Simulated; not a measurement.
# La2, a composed functional: a self-consistent calculation at fixed positions

Program: an electronic-structure code (development build), plane waves with its own PAW datasets. The cell is a known structure type with other elements put in, at an estimated volume. It was generated, and needn't be a real material.

## Input

Lengths are in Å, energies in eV and positions fractional. Keys for the starting density, mixing and convergence are left out.

```yaml
crystal:
  lattice:
    - [3.874965, 0.0, 0.0]
    - [-1.937483, 3.355819, 0.0]
    - [0.0, 0.0, 6.20159]
  atoms:
    - { symbol: La, position: [0.3333, 0.6667, 0.25] }
    - { symbol: La, position: [0.6666, 0.3333, 0.75] }
kpoints:
  mp_grid: { grid: [5, 5, 3], shift: [0.0, 0.0, 0.0] }
magnetization:
  spin_polarized: false
scf:
  occupations: { method: tetrahedron }
  lower_state_search: "off"
hamiltonian:
  pseudopotentials: { kind: paw }
  xc: { exchange: r2scan, correlation: pbesol }
basis:
  ecutwfc: 500
```

## Result

- Free energy: -12549.4515 eV per cell, -6274.7257 eV per atom (its zero depends on the PAW datasets)
- Valence electrons: 22
- k-points at the start of the run: 18
- Spin: not polarised

Electrons near each atom are the smooth valence density's integral over a sphere (radii in Å: La 1.40). The spheres may overlap, only waves up to 11 Å⁻¹ are summed, and the values aren't ionic charges.

| Atom | Electrons |
|---|---|
| La 1 | 8.20 |
| La 2 | 8.20 |

Long-wave Fourier components of the smooth valence density, as its integral over the cell times exp(-iG·r), in electrons:

| h k l | d, Å | Re | Im |
|---|---|---|---|
| 0 1 0 | 3.356 | -4.65 | 0.00 |
| 1 0 0 | 3.356 | -4.65 | 0.00 |
| 1 -1 0 | 3.356 | -4.65 | 0.00 |
| 0 0 2 | 3.101 | -8.22 | 0.00 |
| 0 1 1 | 2.951 | 6.57 | 0.00 |
| 0 1 -1 | 2.951 | -6.57 | 0.00 |
| 1 0 1 | 2.951 | -6.57 | 0.00 |
| 1 0 -1 | 2.951 | 6.57 | 0.00 |
| 1 -1 1 | 2.951 | 6.57 | 0.00 |
| 1 -1 -1 | 2.951 | -6.57 | 0.00 |
| 0 1 2 | 2.277 | 2.28 | 0.00 |
| 0 1 -2 | 2.277 | 2.28 | 0.00 |
| 1 0 2 | 2.277 | 2.28 | 0.00 |
| 1 0 -2 | 2.277 | 2.28 | 0.00 |

This state isn't known to be the ground state.
